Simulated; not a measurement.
# O6CoReSr2, r2SCAN: a self-consistent calculation at fixed positions

Program: an electronic-structure code (development build), plane waves with its own PAW datasets. The cell is a slab in vacuum. It was generated, and needn't be a real material.

## Input

Lengths are in Å, energies in eV and positions fractional. Keys for the starting density, mixing and convergence are left out.

```yaml
crystal:
  lattice:
    - [5.488001, 0.0, 0.0]
    - [-2.744187, 4.728298, 0.0]
    - [0.0, 0.0, 20.76265296]
  atoms:
    - { symbol: O, position: [0.533577, 0.041319, 0.51814078] }
    - { symbol: O, position: [0.05697, 0.101914, 0.53721473] }
    - { symbol: O, position: [0.754301, 0.700292, 0.42969851] }
    - { symbol: O, position: [0.24696, 0.688427, 0.40938892] }
    - { symbol: Co, position: [0.142638, 0.895813, 0.46172982], spin: 3.0 }
    - { symbol: Re, position: [0.807063, 0.213157, 0.59061108], spin: 2.0 }
    - { symbol: Sr, position: [0.817959, 0.222685, 0.42506958] }
    - { symbol: Sr, position: [0.429863, 0.543468, 0.53291367] }
    - { symbol: O, position: [0.987437, 0.550031, 0.53546423] }
    - { symbol: O, position: [0.30634, 0.229448, 0.42154487] }
kpoints:
  mp_grid: { grid: [4, 4, 1], shift: [0.0, 0.5, 0.0] }
magnetization:
  spin_polarized: true
scf:
  occupations: { method: cold, width: 0.0664 }
hamiltonian:
  pseudopotentials: { kind: paw }
  xc: r2scan
efield:
  axis: 3
  dipole_correction: true
basis:
  ecutwfc: 500
```

## Result

- Free energy: -26529.0995 eV per cell, -2652.9100 eV per atom (its zero depends on the PAW datasets)
- Energy extrapolated to zero smearing: -26529.0998 eV per cell
- Valence electrons: 88
- k-points at the start of the run: 8
- Spin: collinear
- Total spin moment of the cell: about 8.0 μB

Electrons near each atom are the smooth valence density's integral over a sphere (radii in Å: O 0.95, Co 1.39, Re 1.40, Sr 1.40). The spheres may overlap, only waves up to 11 Å⁻¹ are summed, and the values aren't ionic charges. The spin moments are the program's own, from other spheres that don't overlap.

| Atom | Electrons | Spin moment, μB |
|---|---|---|
| O 1 | 5.67 | 0.12 |
| O 2 | 5.65 | 0.10 |
| O 3 | 5.50 | 0.47 |
| O 4 | 5.50 | 0.58 |
| Co 5 | 17.15 | 2.40 |
| Re 6 | 13.52 | 1.38 |
| Sr 7 | 8.06 | 0.00 |
| Sr 8 | 8.15 | 0.01 |
| O 9 | 5.65 | 0.15 |
| O 10 | 5.54 | 0.41 |

Long-wave Fourier components of the smooth valence density, as its integral over the cell times exp(-iG·r), in electrons:

| h k l | d, Å | Re | Im |
|---|---|---|---|
| 0 0 1 | 20.763 | -80.4 | -3.77 |
| 0 0 2 | 10.381 | 60.1 | 6.96 |
| 0 0 3 | 6.921 | -33.7 | -8.74 |
| 0 0 4 | 5.191 | 8.55 | 8.34 |
| 1 -1 0 | 4.747 | -9.85 | -3.21 |
| 1 0 0 | 4.747 | 13.3 | -2.92 |
| 0 1 0 | 4.728 | 10.2 | -5.10 |
| 1 -1 1 | 4.627 | 1.35 | 0.28 |
| 1 -1 -1 | 4.627 | 14.7 | 7.98 |
| 1 0 1 | 4.627 | -19.9 | 3.99 |
| 1 0 -1 | 4.627 | -4.32 | 3.85 |
| 0 1 1 | 4.610 | -2.17 | 2.29 |
| 0 1 -1 | 4.610 | -17.3 | 4.60 |
| 1 -1 2 | 4.317 | 8.61 | 0.01 |

This state isn't known to be the ground state.
